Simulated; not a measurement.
# La4Se4In2, r2SCAN with spin-orbit coupling: a self-consistent calculation at fixed positions

Program: an electronic-structure code (development build), plane waves with its own PAW datasets. The cell is a known structure type with other elements put in, at an estimated volume. It was generated, and needn't be a real material.

## Input

Lengths are in Å, energies in eV and positions fractional. Keys for the starting density, mixing and convergence are left out.

```yaml
crystal:
  lattice:
    - [0.0, 0.0, 6.44268]
    - [7.168982, 0.0, 0.0]
    - [3.584491, 6.599245, -3.22134]
  atoms:
    - { symbol: La, position: [0.14639, 0.19291, 0.29278] }
    - { symbol: La, position: [0.85361, 0.80709, 0.70722] }
    - { symbol: La, position: [0.35361, 0.48569, 0.70722] }
    - { symbol: La, position: [0.64639, 0.51431, 0.29278] }
    - { symbol: Se, position: [0.89408, 0.30419, 0.78816] }
    - { symbol: Se, position: [0.10592, 0.69581, 0.21184] }
    - { symbol: Se, position: [0.60592, 0.09235, 0.21184] }
    - { symbol: Se, position: [0.39408, 0.90765, 0.78816] }
    - { symbol: In, position: [0.25, 0.0, 0.0] }
    - { symbol: In, position: [0.75, 0.0, 0.0] }
kpoints:
  mp_grid: { grid: [3, 3, 3], shift: [0.0, 0.0, 0.5] }
magnetization:
  noncollinear: true
  spin_orbit: true
scf:
  occupations: { method: methfessel_paxton, width: 0.0167 }
hamiltonian:
  pseudopotentials: { kind: paw_fr }
  xc: r2scan
basis:
  ecutwfc: 500
```

## Result

- Free energy: -58112.6410 eV per cell, -5811.2641 eV per atom (its zero depends on the PAW datasets)
- Energy extrapolated to zero smearing: -58112.6408 eV per cell
- Valence electrons: 134
- k-points at the start of the run: 27 (the crystal's symmetry wasn't imposed)
- Spin: spinor wavefunctions, with every site's spin moment under 0.01 μB

Electrons near each atom are the smooth valence density's integral over a sphere (radii in Å: La 1.40, Se 1.40, In 1.40). The spheres may overlap, only waves up to 11 Å⁻¹ are summed, and the values aren't ionic charges.

| Atom | Electrons |
|---|---|
| La 1 | 8.14 |
| La 2 | 8.14 |
| La 3 | 8.14 |
| La 4 | 8.14 |
| Se 5 | 15.14 |
| Se 6 | 15.14 |
| Se 7 | 15.14 |
| Se 8 | 15.14 |
| In 9 | 11.79 |
| In 10 | 11.79 |

Long-wave Fourier components of the smooth valence density, as its integral over the cell times exp(-iG·r), in electrons:

| h k l | d, Å | Re | Im |
|---|---|---|---|
| 0 0 1 | 6.599 | 27.4 | 0.00 |
| 0 1 0 | 6.300 | 26.1 | 0.00 |
| 0 1 1 | 6.300 | 26.1 | 0.00 |
| 1 1 1 | 3.877 | 27.7 | 0.00 |
| 1 1 -1 | 3.877 | -27.7 | 0.00 |
| 1 -1 0 | 3.877 | -27.7 | 0.00 |
| 1 -1 -2 | 3.877 | 27.7 | 0.00 |
| 0 1 -1 | 3.750 | 22.2 | 0.00 |
| 0 1 2 | 3.750 | 22.2 | 0.00 |
| 0 2 1 | 3.584 | -29.9 | 0.00 |
| 0 0 2 | 3.300 | -40.3 | 0.00 |
| 2 0 -1 | 3.221 | 46.9 | 0.00 |
| 0 2 0 | 3.150 | 9.13 | 0.00 |
| 0 2 2 | 3.150 | 9.13 | 0.00 |

This state isn't known to be the ground state.
